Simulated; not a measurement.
# Ta2S4Sn2, r2SCAN with spin-orbit coupling: a self-consistent calculation at fixed positions

Program: an electronic-structure code (development build), plane waves with its own PAW datasets. The cell is strained, with displaced atoms. It was generated, and needn't be a real material.

## Input

Lengths are in Å, energies in eV and positions fractional. Keys for the starting density, mixing and convergence are left out.

```yaml
crystal:
  lattice:
    - [1.683426, 2.902348, 0.002969]
    - [-1.672923, 2.896284, 0.00194]
    - [0.005428, 0.014953, 17.670834]
  atoms:
    - { symbol: Ta, position: [0.272266, 0.359797, 0.261172] }
    - { symbol: Ta, position: [0.609521, 0.678704, 0.741561] }
    - { symbol: S, position: [0.000227, 0.043983, 0.155587] }
    - { symbol: S, position: [0.044302, 0.999895, 0.665389] }
    - { symbol: S, position: [0.153251, 0.943029, 0.348631] }
    - { symbol: S, position: [0.069939, 0.009634, 0.845368] }
    - { symbol: Sn, position: [0.031731, 0.039014, 0.010524] }
    - { symbol: Sn, position: [0.984334, 0.020648, 0.483052] }
kpoints:
  mp_grid: { grid: [6, 6, 1], shift: [0.5, 0.0, 0.5] }
magnetization:
  noncollinear: true
  spin_orbit: true
scf:
  occupations: { method: fermi_dirac, width: 0.1029 }
hamiltonian:
  pseudopotentials: { kind: paw_fr }
  xc: r2scan
basis:
  ecutwfc: 500
```

## Result

- Free energy: -35523.4931 eV per cell, -4440.4366 eV per atom (its zero depends on the PAW datasets)
- Energy extrapolated to zero smearing: -35523.4285 eV per cell
- Valence electrons: 78
- k-points at the start of the run: 18
- Spin: spinor wavefunctions, with every site's spin moment under 0.01 μB

Electrons near each atom are the smooth valence density's integral over a sphere (radii in Å: Ta 1.40, S 1.32, Sn 1.40). The spheres may overlap, only waves up to 11 Å⁻¹ are summed, and the values aren't ionic charges.

| Atom | Electrons |
|---|---|
| Ta 1 | 11.25 |
| Ta 2 | 11.46 |
| S 3 | 5.39 |
| S 4 | 5.80 |
| S 5 | 5.77 |
| S 6 | 5.35 |
| Sn 7 | 12.10 |
| Sn 8 | 12.18 |

Long-wave Fourier components of the smooth valence density, as the integral over the cell of the density times exp(-iG·r), in electrons:

| h k l | d, Å | Re | Im |
|---|---|---|---|
| 0 0 1 | 17.671 | -1.30 | -2.07 |
| 0 0 2 | 8.835 | -6.50 | 1.84 |
| 0 0 3 | 5.890 | 4.16 | -7.27 |
| 0 0 4 | 4.418 | 26.1 | 2.01 |
| 0 0 5 | 3.534 | -4.58 | -7.08 |
| 0 0 6 | 2.945 | 11.5 | 0.89 |
| 1 0 0 | 2.909 | 18.3 | -6.88 |
| 0 1 0 | 2.900 | 18.3 | -1.99 |
| 1 1 0 | 2.899 | 18.1 | -9.13 |
| 1 0 1 | 2.871 | -9.42 | -5.70 |
| 1 0 -1 | 2.870 | 11.0 | 3.41 |
| 0 1 1 | 2.862 | -9.89 | -1.52 |
| 0 1 -1 | 2.862 | 10.6 | -2.05 |
| 1 1 1 | 2.862 | 9.84 | -1.28 |

This state isn't known to be the ground state.
